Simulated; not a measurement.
# IrCs2F6, PBE with spin-orbit coupling: a self-consistent calculation at fixed positions

Program: an electronic-structure code (development build), plane waves with its own PAW datasets. The cell is strained, with displaced atoms. It was generated, and needn't be a real material.

## Input

Lengths are in Å, energies in eV and positions fractional. Keys for the starting density, mixing and convergence are left out.

```yaml
crystal:
  lattice:
    - [6.184181, -0.197988, -0.005845]
    - [-3.263553, 5.493146, 0.064287]
    - [-0.00469, 0.056853, 5.08051]
  atoms:
    - { symbol: Ir, position: [0.000972, 0.978506, 0.488515] }
    - { symbol: Cs, position: [0.667281, 0.36347, 0.217339] }
    - { symbol: Cs, position: [0.337785, 0.645005, 0.805369] }
    - { symbol: F, position: [0.173553, 0.323087, 0.280233] }
    - { symbol: F, position: [0.700469, 0.847154, 0.286011] }
    - { symbol: F, position: [0.169721, 0.868071, 0.25486] }
    - { symbol: F, position: [0.271057, 0.145312, 0.737205] }
    - { symbol: F, position: [0.859171, 0.690658, 0.704805] }
    - { symbol: F, position: [0.847984, 0.126648, 0.739156] }
kpoints:
  mp_grid: { grid: [4, 4, 4], shift: [0.0, 0.5, 0.0] }
magnetization:
  noncollinear: true
  spin_orbit: true
scf:
  occupations: { method: fermi_dirac }
hamiltonian:
  pseudopotentials: { kind: paw_fr }
  xc: pbe
basis:
  ecutwfc: 420
```

## Result

- Free energy: -28170.2551 eV per cell, -3130.0283 eV per atom (its zero depends on the PAW datasets)
- Energy extrapolated to zero smearing: -28170.1840 eV per cell
- Valence electrons: 77
- k-points at the start of the run: 32
- Spin: spinor wavefunctions, with every site's spin moment under 0.01 μB

Electrons near each atom are the smooth valence density's integral over a sphere (radii in Å: Ir 1.40, Cs 1.40, F 0.96). The spheres may overlap, only waves up to 11 Å⁻¹ are summed, and the values aren't ionic charges.

| Atom | Electrons |
|---|---|
| Ir 1 | 16.41 |
| Cs 2 | 6.71 |
| Cs 3 | 6.71 |
| F 4 | 6.66 |
| F 5 | 6.74 |
| F 6 | 6.70 |
| F 7 | 6.72 |
| F 8 | 6.74 |
| F 9 | 6.65 |

Long-wave Fourier components of the smooth valence density, as its integral over the cell times exp(-iG·r), in electrons:

| h k l | d, Å | Re | Im |
|---|---|---|---|
| 1 -1 0 | 5.510 | 22.0 | -1.53 |
| 0 1 0 | 5.385 | 17.4 | 2.55 |
| 1 0 0 | 5.215 | 18.8 | -1.41 |
| 0 0 1 | 5.080 | -15.9 | -1.21 |
| 1 -1 -1 | 3.758 | -13.8 | 1.79 |
| 0 1 1 | 3.737 | -11.8 | -1.69 |
| 1 -1 1 | 3.712 | -15.3 | 1.72 |
| 1 0 1 | 3.658 | -15.3 | -0.06 |
| 0 1 -1 | 3.654 | -14.4 | -2.61 |
| 1 0 -1 | 3.620 | -12.3 | -3.26 |
| 1 -2 0 | 3.193 | 6.42 | -1.02 |
| 2 -1 0 | 3.087 | 6.86 | -3.46 |
| 1 1 0 | 3.021 | 5.70 | 1.02 |
| 2 -2 0 | 2.755 | -10.0 | -0.94 |

A later search on this cell and these settings reached a state 3.5 meV per atom lower, so the state above isn't the ground state.
